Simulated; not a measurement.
# C2S2Mn2, r2SCAN +U: a self-consistent calculation at fixed positions

Program: an electronic-structure code (development build), plane waves with its own PAW datasets. The cell is a known structure type with other elements put in, at an estimated volume. It was generated, and needn't be a real material.

## Input

Lengths are in Å, energies in eV and positions fractional. Keys for the starting density, mixing and convergence are left out.

```yaml
crystal:
  lattice:
    - [3.25585556, 0.0, 0.0]
    - [0.0, 3.25585556, 0.0]
    - [0.0, 0.0, 7.40133793]
  atoms:
    - { symbol: C, position: [0.0, 0.0, 0.0] }
    - { symbol: C, position: [0.5, 0.5, 0.0] }
    - { symbol: S, position: [0.0, 0.5, 0.622] }
    - { symbol: S, position: [0.5, 0.0, 0.378] }
    - { symbol: Mn, position: [0.0, 0.5, 0.271], spin: 4.5 }
    - { symbol: Mn, position: [0.5, 0.0, 0.729], spin: -4.5 }
kpoints:
  mp_grid: { grid: [6, 6, 3], shift: [0.5, 0.5, 0.0] }
magnetization:
  spin_polarized: true
scf:
  occupations: { method: fermi_dirac }
hamiltonian:
  pseudopotentials: { kind: paw }
  xc: r2scan
  hubbard:
    projectors: all-electron-ortho-atomic
    sites: [{ species: Mn, l: d, u: 3.77, j: 0.53 }]
basis:
  ecutwfc: 500
```

## Result

- Free energy: -10114.7395 eV per cell, -1685.7899 eV per atom (its zero depends on the PAW datasets)
- Energy extrapolated to zero smearing: -10114.7053 eV per cell
- Valence electrons: 50
- k-points at the start of the run: 54 (the crystal's symmetry wasn't imposed)
- Spin: collinear
- Total spin moment of the cell: about -6.9 μB

Electrons near each atom are the smooth valence density's integral over a sphere (radii in Å: C 1.06, S 1.32, Mn 1.40). The spheres may overlap, only waves up to 11 Å⁻¹ are summed, and the values aren't ionic charges. The spin moments are the program's own, from other spheres that don't overlap.

| Atom | Electrons | Spin moment, μB |
|---|---|---|
| C 1 | 3.17 | 0.45 |
| C 2 | 3.17 | 0.45 |
| S 3 | 5.54 | 0.28 |
| S 4 | 5.54 | 0.28 |
| Mn 5 | 14.23 | -4.10 |
| Mn 6 | 14.23 | -4.10 |

Long-wave Fourier components of the smooth valence density, as its integral over the cell times exp(-iG·r), in electrons:

| h k l | d, Å | Re | Im |
|---|---|---|---|
| 0 0 1 | 7.401 | -3.92 | 0.00 |
| 0 0 2 | 3.701 | -16.5 | 0.00 |
| 0 1 1 | 2.980 | 0.00 | 16.7 |
| 0 1 -1 | 2.980 | 0.00 | -16.7 |
| 1 0 1 | 2.980 | 0.00 | -16.7 |
| 1 0 -1 | 2.980 | 0.00 | 16.7 |
| 0 0 3 | 2.467 | 12.6 | 0.00 |
| 0 1 2 | 2.445 | 0.00 | -1.34 |
| 0 1 -2 | 2.445 | 0.00 | 1.34 |
| 1 0 2 | 2.445 | 0.00 | 1.34 |
| 1 0 -2 | 2.445 | 0.00 | -1.34 |
| 1 1 0 | 2.302 | -17.0 | 0.00 |
| 1 -1 0 | 2.302 | -17.0 | 0.00 |
| 1 1 1 | 2.198 | 6.64 | 0.00 |

This state isn't known to be the ground state.
